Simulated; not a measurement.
# NiAs, r2SCAN: a self-consistent calculation at fixed positions

Program: an electronic-structure code (development build), plane waves with its own PAW datasets. The cell is a known structure type with other elements put in, at an estimated volume. It was generated, and needn't be a real material.

## Input

Lengths are in Å, energies in eV and positions fractional. Keys for the starting density, mixing and convergence are left out.

```yaml
crystal:
  lattice:
    - [0.0, 2.727659, 2.727659]
    - [2.727659, 0.0, 2.727659]
    - [2.727659, 2.727659, 0.0]
  atoms:
    - { symbol: Ni, position: [0.0, 0.0, 0.0] }
    - { symbol: As, position: [0.25, 0.25, 0.25] }
kpoints:
  mp_grid: { grid: [6, 6, 6], shift: [0.0, 0.0, 0.0] }
magnetization:
  spin_polarized: false
scf:
  occupations: { method: fermi_dirac, width: 0.0485 }
  lower_state_search: "off"
hamiltonian:
  pseudopotentials: { kind: paw }
  xc: r2scan
basis:
  ecutwfc: 500
```

## Result

- Free energy: -10709.6555 eV per cell, -5354.8277 eV per atom (its zero depends on the PAW datasets)
- Energy extrapolated to zero smearing: -10709.6500 eV per cell
- Valence electrons: 33
- k-points at the start of the run: 16
- Spin: not polarised

Electrons near each atom are the smooth valence density's integral over a sphere (radii in Å: Ni 1.38, As 1.40). The spheres may overlap, only waves up to 11 Å⁻¹ are summed, and the values aren't ionic charges.

| Atom | Electrons |
|---|---|
| Ni 1 | 17.71 |
| As 2 | 14.11 |

Long-wave Fourier components of the smooth valence density, as the integral over the cell of the density times exp(-iG·r), in electrons:

| h k l | d, Å | Re | Im |
|---|---|---|---|
| 0 1 0 | 3.150 | 13.9 | -10.3 |
| 1 0 0 | 3.150 | 13.9 | -10.3 |
| 0 0 1 | 3.150 | 13.9 | -10.3 |
| 1 1 1 | 3.150 | 13.9 | 10.3 |
| 0 1 1 | 2.728 | 3.57 | 0.00 |
| 1 0 1 | 2.728 | 3.57 | 0.00 |
| 1 1 0 | 2.728 | 3.57 | 0.00 |
| 0 1 -1 | 1.929 | 17.1 | 0.00 |
| 1 0 -1 | 1.929 | 17.1 | 0.00 |
| 1 1 2 | 1.929 | 17.1 | 0.00 |
| 1 2 1 | 1.929 | 17.1 | 0.00 |
| 1 -1 0 | 1.929 | 17.1 | 0.00 |
| 2 1 1 | 1.929 | 17.1 | 0.00 |
| 0 1 2 | 1.645 | 8.70 | 5.70 |

This state isn't known to be the ground state. Spin polarisation was switched off, and a magnetic state may lie much lower.
